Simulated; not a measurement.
# Th8, r2SCAN: a self-consistent calculation at fixed positions

Program: an electronic-structure code (development build), plane waves with its own PAW datasets. The cell is disordered. It was generated, and needn't be a real material.

## Input

Lengths are in Å, energies in eV and positions fractional. Keys for the starting density, mixing and convergence are left out.

```yaml
crystal:
  lattice:
    - [7.214816, -1.341256, 0.491983]
    - [-0.936124, 4.658919, -4.770094]
    - [0.141815, 2.057372, 6.06314]
  atoms:
    - { symbol: Th, position: [0.151175, 0.238065, 0.583681] }
    - { symbol: Th, position: [0.837218, 0.894038, 0.862772] }
    - { symbol: Th, position: [0.743527, 0.340232, 0.731811] }
    - { symbol: Th, position: [0.344646, 0.861767, 0.138399] }
    - { symbol: Th, position: [0.40963, 0.823586, 0.618389] }
    - { symbol: Th, position: [0.388364, 0.313364, 0.049305] }
    - { symbol: Th, position: [0.76602, 0.782414, 0.308919] }
    - { symbol: Th, position: [0.012106, 0.444202, 0.267922] }
kpoints:
  mp_grid: { grid: [3, 3, 3], shift: [0.5, 0.0, 0.0] }
magnetization:
  spin_polarized: false
scf:
  occupations: { method: fermi_dirac }
  lower_state_search: "off"
hamiltonian:
  pseudopotentials: { kind: paw }
  xc: r2scan
basis:
  ecutwfc: 500
```

## Result

- Free energy: -105952.6065 eV per cell, -13244.0758 eV per atom (its zero depends on the PAW datasets)
- Energy extrapolated to zero smearing: -105952.4003 eV per cell
- Valence electrons: 96
- k-points at the start of the run: 14
- Spin: not polarised

Electrons near each atom are the smooth valence density's integral over a sphere (radii in Å: Th 1.40). The spheres may overlap, only waves up to 11 Å⁻¹ are summed, and the values aren't ionic charges.

| Atom | Electrons |
|---|---|
| Th 1 | 8.65 |
| Th 2 | 8.65 |
| Th 3 | 8.64 |
| Th 4 | 8.63 |
| Th 5 | 8.78 |
| Th 6 | 8.75 |
| Th 7 | 8.79 |
| Th 8 | 8.70 |

Long-wave Fourier components of the smooth valence density, as its integral over the cell times exp(-iG·r), in electrons:

| h k l | d, Å | Re | Im |
|---|---|---|---|
| 1 0 0 | 6.930 | -0.10 | -0.51 |
| 0 0 1 | 5.663 | 0.50 | -0.56 |
| 0 1 0 | 5.663 | 2.51 | 1.28 |
| 0 1 -1 | 5.482 | -7.42 | -6.60 |
| 1 -1 0 | 5.347 | 0.78 | 6.35 |
| 1 -1 1 | 4.773 | 3.96 | -6.92 |
| 1 0 -1 | 4.704 | 0.49 | 2.83 |
| 1 0 1 | 4.123 | -10.3 | -1.98 |
| 1 1 -1 | 3.943 | 2.66 | 0.12 |
| 1 1 0 | 3.806 | -10.6 | -6.41 |
| 2 -1 0 | 3.526 | 6.76 | 10.0 |
| 2 0 0 | 3.465 | -7.59 | 13.4 |
| 1 -1 -1 | 3.363 | 2.55 | -6.20 |
| 1 -2 1 | 3.309 | -4.59 | 5.16 |

This state isn't known to be the ground state.
